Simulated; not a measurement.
# BS2K, a composed functional: a self-consistent calculation at fixed positions

Program: an electronic-structure code (development build), plane waves with its own PAW datasets. The cell is a known structure type with other elements put in, then strained and with its atoms displaced. It was generated, and needn't be a real material.

## Input

Lengths are in Å, energies in eV and positions fractional. Keys for the starting density, mixing and convergence are left out.

```yaml
crystal:
  lattice:
    - [1.886061, 3.214638, 0.057544]
    - [-1.974601, 3.265757, -0.048742]
    - [0.229213, -2.150583, 6.807784]
  atoms:
    - { symbol: B, position: [0.504016, 0.495473, 0.50706] }
    - { symbol: S, position: [0.250481, 0.232671, 0.700268] }
    - { symbol: S, position: [0.7794, 0.738036, 0.2966] }
    - { symbol: K, position: [0.006933, 0.986573, 0.002533] }
kpoints:
  mp_grid: { grid: [6, 6, 3], shift: [0.5, 0.0, 0.0] }
magnetization:
  spin_polarized: false
scf:
  occupations: { method: methfessel_paxton, width: 0.0905 }
  lower_state_search: "off"
hamiltonian:
  pseudopotentials: { kind: paw }
  xc: { exchange: { slater: 0.53, b88: 0.47 }, correlation: pbesol }
basis:
  ecutwfc: 420
```

## Result

- Free energy: -3420.3061 eV per cell, -855.0765 eV per atom (its zero depends on the PAW datasets)
- Energy extrapolated to zero smearing: -3420.3061 eV per cell
- Valence electrons: 24
- k-points at the start of the run: 54
- Spin: not polarised

Electrons near each atom are the smooth valence density's integral over a sphere (radii in Å: B 1.15, S 1.32, K 1.40). The spheres may overlap, only waves up to 11 Å⁻¹ are summed, and the values aren't ionic charges.

| Atom | Electrons |
|---|---|
| B 1 | 1.87 |
| S 2 | 5.07 |
| S 3 | 5.06 |
| K 4 | 7.93 |

Long-wave Fourier components of the smooth valence density, as the integral over the cell of the density times exp(-iG·r), in electrons:

| h k l | d, Å | Re | Im |
|---|---|---|---|
| 0 0 1 | 6.803 | 2.23 | -0.07 |
| 0 0 2 | 3.401 | 1.75 | -0.38 |
| 0 1 0 | 3.284 | 4.20 | 0.43 |
| 1 0 0 | 3.259 | 4.68 | -0.24 |
| 0 1 -1 | 3.231 | 0.97 | 0.16 |
| 1 1 -1 | 3.197 | 5.22 | 0.23 |
| 1 1 0 | 3.091 | 0.90 | 0.23 |
| 1 0 -1 | 3.073 | 1.06 | 0.43 |
| 1 0 1 | 2.821 | 9.91 | -0.71 |
| 0 1 1 | 2.743 | 9.58 | 0.72 |
| 1 1 -2 | 2.730 | 9.30 | 0.33 |
| 0 1 -2 | 2.653 | 5.79 | 0.58 |
| 1 1 1 | 2.542 | 4.88 | 0.15 |
| 1 0 -2 | 2.494 | 5.10 | -0.28 |

This state isn't known to be the ground state.
